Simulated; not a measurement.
# Te4CdAl2, a composed functional: a self-consistent calculation at fixed positions

Program: an electronic-structure code (development build), plane waves with its own PAW datasets. The cell matches entry 1537370 of the Crystallography Open Database, at 1.029 times its volume per atom.

## Input

Lengths are in Å, energies in eV and positions fractional. Keys for the starting density, mixing and convergence are left out.

```yaml
crystal:
  lattice:
    - [0.0, 6.068756, 0.0]
    - [6.068756, 0.0, 0.0]
    - [3.034378, 3.034378, -6.16366]
  atoms:
    - { symbol: Te, position: [0.375, 0.375, 0.75] }
    - { symbol: Te, position: [0.625, 0.125, 0.25] }
    - { symbol: Te, position: [0.875, 0.875, 0.75] }
    - { symbol: Te, position: [0.125, 0.625, 0.25] }
    - { symbol: Cd, position: [0.0, 0.0, 0.0] }
    - { symbol: Al, position: [0.75, 0.25, 0.5] }
    - { symbol: Al, position: [0.5, 0.5, 0.0] }
kpoints:
  mp_grid: { grid: [2, 2, 2], shift: [0, 0, 0] }
magnetization:
  spin_polarized: false
scf:
  occupations: { method: fermi_dirac }
hamiltonian:
  pseudopotentials: { kind: paw }
  xc:
    exchange: pbe
    correlation: pbe
    exx: { coeff: 0.409, omega: 0.284 }
basis:
  ecutwfc: 420
```

## Result

The hybrid ran on the mesh above. Its free energy and density were then corrected to a 4×4×3 mesh, by adding the change that a PBE run showed between the two meshes.

- Free energy: -37289.1873 eV per cell, -5327.0268 eV per atom (its zero depends on the PAW datasets)
- Valence electrons: 90
- k-points at the start of the run: 4
- Spin: not polarised

Electrons near each atom are the smooth valence density's integral over a sphere (radii in Å: Te 1.40, Cd 1.40, Al 1.40). The spheres may overlap, only waves up to 11 Å⁻¹ are summed, and the values aren't ionic charges.

| Atom | Electrons |
|---|---|
| Te 1 | 14.26 |
| Te 2 | 14.26 |
| Te 3 | 14.26 |
| Te 4 | 14.26 |
| Cd 5 | 18.97 |
| Al 6 | 2.01 |
| Al 7 | 2.00 |

Long-wave Fourier components of the smooth valence density, as its integral over the cell times exp(-iG·r), in electrons:

| h k l | d, Å | Re | Im |
|---|---|---|---|
| 0 0 1 | 6.164 | 17.9 | 0.00 |
| 0 1 0 | 5.445 | 15.7 | -1.63 |
| 0 1 1 | 5.445 | 15.7 | 1.63 |
| 1 0 0 | 5.445 | 15.7 | 1.63 |
| 1 0 1 | 5.445 | 15.7 | -1.63 |
| 1 1 1 | 4.291 | 16.0 | 0.00 |
| 1 -1 0 | 4.291 | 16.0 | 0.00 |
| 1 1 0 | 3.522 | 16.4 | 42.8 |
| 1 1 2 | 3.522 | 16.4 | -42.8 |
| 1 -1 1 | 3.522 | 16.4 | 42.8 |
| 1 -1 -1 | 3.522 | 16.4 | -42.8 |
| 0 1 2 | 3.402 | 13.9 | -0.53 |
| 0 1 -1 | 3.402 | 13.9 | 0.53 |
| 1 0 2 | 3.402 | 13.9 | 0.53 |

This state isn't known to be the ground state.
